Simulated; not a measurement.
# Y2Sb2, PBE: a self-consistent calculation at fixed positions

Program: an electronic-structure code (development build), plane waves with its own PAW datasets. The cell is a crystal's, with a point defect. It was generated, and needn't be a real material.

## Input

Lengths are in Å, energies in eV and positions fractional. Keys for the starting density, mixing and convergence are left out.

```yaml
crystal:
  lattice:
    - [-3.045972, 0.038458, 3.077219]
    - [3.122217, -0.13669, 3.153464]
    - [-0.175148, 6.087284, -0.098232]
  atoms:
    - { symbol: "Y", position: [0.999599, 0.010591, 0.001165] }
    - { symbol: Sb, position: [0.52937, 0.500121, 0.467752] }
    - { symbol: "Y", position: [0.008729, 0.004135, 0.499945] }
    - { symbol: Sb, position: [0.452761, 0.534711, 0.97655] }
kpoints:
  mp_grid: { grid: [4, 4, 3], shift: [0.5, 0.0, 0.0] }
magnetization:
  spin_polarized: false
scf:
  occupations: { method: fermi_dirac }
  lower_state_search: "off"
hamiltonian:
  pseudopotentials: { kind: paw }
  xc: pbe
basis:
  ecutwfc: 420
```

## Result

- Free energy: -20667.5600 eV per cell, -5166.8900 eV per atom (its zero depends on the PAW datasets)
- Energy extrapolated to zero smearing: -20667.5058 eV per cell
- Valence electrons: 52
- k-points at the start of the run: 24
- Spin: not polarised

Electrons near each atom are the smooth valence density's integral over a sphere (radii in Å: Y 1.40, Sb 1.40). The spheres may overlap, only waves up to 11 Å⁻¹ are summed, and the values aren't ionic charges.

| Atom | Electrons |
|---|---|
| Y 1 | 8.99 |
| Sb 2 | 13.20 |
| Y 3 | 8.97 |
| Sb 4 | 13.22 |

Long-wave Fourier components of the smooth valence density, as its integral over the cell times exp(-iG·r), in electrons:

| h k l | d, Å | Re | Im |
|---|---|---|---|
| 0 0 1 | 6.078 | 0.13 | -0.78 |
| 0 1 0 | 4.431 | -7.81 | 1.82 |
| 1 0 0 | 4.329 | -7.33 | -1.64 |
| 0 1 -1 | 3.692 | 0.47 | 1.43 |
| 1 0 1 | 3.557 | 1.00 | -3.90 |
| 1 0 -1 | 3.496 | -0.62 | -4.91 |
| 0 1 1 | 3.478 | -0.19 | 2.42 |
| 1 1 0 | 3.114 | 29.0 | -1.76 |
| 1 -1 0 | 3.080 | 27.5 | 3.00 |
| 0 0 2 | 3.039 | 27.6 | 6.19 |
| 1 -1 1 | 2.812 | -1.78 | 5.42 |
| 1 1 -1 | 2.806 | 0.62 | 2.71 |
| 1 1 1 | 2.737 | -0.18 | 1.72 |
| 1 -1 -1 | 2.687 | 0.02 | 6.38 |

This state isn't known to be the ground state.
